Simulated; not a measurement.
# HgIZn6H3, PBE with spin-orbit coupling: a self-consistent calculation at fixed positions

Program: an electronic-structure code (development build), plane waves with its own PAW datasets. The cell is a known structure type with other elements put in, at an estimated volume, with no exact symmetry. It was generated, and needn't be a real material.

## Input

Lengths are in Å, energies in eV and positions fractional. Keys for the starting density, mixing and convergence are left out.

```yaml
crystal:
  lattice:
    - [5.263723, 0.0, 0.0]
    - [2.561693, 5.219608, 0.0]
    - [1.439131, 2.152319, 5.570559]
  atoms:
    - { symbol: Hg, position: [0.0, 0.0, 0.0] }
    - { symbol: I, position: [0.52212, 0.52248, 0.48254] }
    - { symbol: Zn, position: [0.7799, 0.4264, 0.7348] }
    - { symbol: Zn, position: [0.5422, 0.89, 0.3179] }
    - { symbol: Zn, position: [0.5049, 0.1288, 0.6672] }
    - { symbol: H, position: [0.692883, 0.131804, 0.69924] }
    - { symbol: Zn, position: [0.271, 0.5785, 0.2407] }
    - { symbol: Zn, position: [0.87, 0.3415, 0.2739] }
    - { symbol: H, position: [0.938767, 0.269294, 0.44834] }
    - { symbol: Zn, position: [0.1726, 0.6679, 0.7013] }
    - { symbol: H, position: [0.208726, 0.547688, 0.885459] }
kpoints:
  mp_grid: { grid: [4, 4, 3], shift: [0.0, 0.5, 0.5] }
magnetization:
  noncollinear: true
  spin_orbit: true
scf:
  occupations: { method: fermi_dirac, width: 0.0195 }
hamiltonian:
  pseudopotentials: { kind: paw_fr }
  xc: pbe
basis:
  ecutwfc: 420
```

## Result

- Free energy: -41297.2363 eV per cell, -3754.2942 eV per atom (its zero depends on the PAW datasets)
- Energy extrapolated to zero smearing: -41297.2348 eV per cell
- Valence electrons: 112
- k-points at the start of the run: 24
- Spin: spinor wavefunctions, with every site's spin moment under 0.01 μB

Electrons near each atom are the smooth valence density's integral over a sphere (radii in Å: Hg 1.40, I 1.40, Zn 1.40, H 0.66). The spheres may overlap, only waves up to 11 Å⁻¹ are summed, and the values aren't ionic charges.

| Atom | Electrons |
|---|---|
| Hg 1 | 18.87 |
| I 2 | 17.21 |
| Zn 3 | 12.17 |
| Zn 4 | 11.88 |
| Zn 5 | 12.28 |
| H 6 | 1.19 |
| Zn 7 | 12.10 |
| Zn 8 | 12.34 |
| H 9 | 1.18 |
| Zn 10 | 12.38 |
| H 11 | 1.14 |

Long-wave Fourier components of the smooth valence density, as its integral over the cell times exp(-iG·r), in electrons:

| h k l | d, Å | Re | Im |
|---|---|---|---|
| 0 0 1 | 5.571 | -12.1 | -1.24 |
| 0 1 0 | 4.869 | -11.1 | 0.34 |
| 1 0 0 | 4.716 | -3.84 | 3.45 |
| 0 1 1 | 4.572 | 29.4 | 0.62 |
| 1 1 0 | 4.330 | 29.2 | -2.26 |
| 1 1 1 | 4.291 | -3.58 | 4.08 |
| 1 0 1 | 3.714 | 29.7 | -2.08 |
| 1 0 -1 | 3.495 | 32.1 | -5.51 |
| 0 1 -1 | 3.147 | 14.9 | -0.82 |
| 1 1 -1 | 2.926 | 16.8 | 1.42 |
| 0 1 2 | 2.912 | 13.6 | 1.21 |
| 1 1 2 | 2.890 | 30.3 | -3.30 |
| 1 2 1 | 2.881 | 5.60 | 0.49 |
| 1 -1 0 | 2.876 | -14.2 | 5.42 |

This state isn't known to be the ground state.
